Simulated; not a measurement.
# Ca4C5Li2H2, revPBE: a self-consistent calculation at fixed positions

Program: an electronic-structure code (development build), plane waves with its own PAW datasets. The cell is a crystal's, with a point defect. It was generated, and needn't be a real material.

## Input

Lengths are in Å, energies in eV and positions fractional. Keys for the starting density, mixing and convergence are left out.

```yaml
crystal:
  lattice:
    - [6.925971, 0.09615, 0.183581]
    - [0.09615, 6.530281, -0.199979]
    - [0.100938, -0.109954, 3.662828]
  atoms:
    - { symbol: Ca, position: [0.182533, 0.678021, 0.492788] }
    - { symbol: Ca, position: [0.317661, 0.182889, 0.509391] }
    - { symbol: Ca, position: [0.815994, 0.3171, 0.501369] }
    - { symbol: Ca, position: [0.678866, 0.821894, 0.499713] }
    - { symbol: C, position: [0.630259, 0.13771, 0.996313] }
    - { symbol: C, position: [0.357455, 0.862823, 0.007724] }
    - { symbol: C, position: [0.138119, 0.366659, 0.997981] }
    - { symbol: C, position: [0.989515, 0.492937, 0.997797] }
    - { symbol: C, position: [0.500718, 0.995208, 0.003013] }
    - { symbol: Li, position: [0.998742, 0.996981, 0.993787] }
    - { symbol: Li, position: [0.497516, 0.500494, 0.990158] }
    - { symbol: H, position: [0.995335, 0.004105, 0.509728] }
    - { symbol: H, position: [0.499698, 0.498518, 0.499281] }
kpoints:
  mp_grid: { grid: [3, 3, 5], shift: [0.5, 0.0, 0.0] }
magnetization:
  spin_polarized: false
scf:
  occupations: { method: fermi_dirac, width: 0.1055 }
  lower_state_search: "off"
hamiltonian:
  pseudopotentials: { kind: paw }
  xc: revpbe
total_charge: -1
basis:
  ecutwfc: 420
```

## Result

- Free energy: -8973.0232 eV per cell, -690.2326 eV per atom (its zero depends on the PAW datasets)
- Energy extrapolated to zero smearing: -8972.9321 eV per cell
- Valence electrons: 69
- k-points at the start of the run: 23
- Spin: not polarised

Electrons near each atom are the smooth valence density's integral over a sphere (radii in Å: Ca 1.40, C 1.06, Li 1.40, H 0.66). The spheres may overlap, only waves up to 11 Å⁻¹ are summed, and the values aren't ionic charges.

| Atom | Electrons |
|---|---|
| Ca 1 | 8.70 |
| Ca 2 | 8.73 |
| Ca 3 | 8.71 |
| Ca 4 | 8.65 |
| C 5 | 4.23 |
| C 6 | 4.18 |
| C 7 | 4.23 |
| C 8 | 4.20 |
| C 9 | 4.83 |
| Li 10 | 2.94 |
| Li 11 | 2.97 |
| H 12 | 0.68 |
| H 13 | 0.68 |

Long-wave Fourier components of the smooth valence density, as its integral over the cell times exp(-iG·r), in electrons:

| h k l | d, Å | Re | Im |
|---|---|---|---|
| 1 0 0 | 6.916 | -2.56 | -2.81 |
| 0 1 0 | 6.519 | 2.14 | -2.98 |
| 1 1 0 | 4.819 | -7.49 | 0.09 |
| 1 -1 0 | 4.672 | -11.7 | 3.37 |
| 0 0 1 | 3.654 | -9.30 | 0.35 |
| 2 0 0 | 3.458 | -6.94 | -2.38 |
| 1 0 1 | 3.307 | -1.62 | -2.08 |
| 0 1 -1 | 3.275 | 0.79 | -1.91 |
| 0 2 0 | 3.260 | -6.15 | 2.92 |
| 1 0 -1 | 3.159 | -1.34 | -1.83 |
| 0 1 1 | 3.106 | 2.28 | -1.61 |
| 2 1 0 | 3.095 | 9.99 | 1.59 |
| 2 -1 0 | 3.016 | -10.1 | 0.43 |
| 1 -1 1 | 2.999 | -2.81 | 2.56 |

This state isn't known to be the ground state.
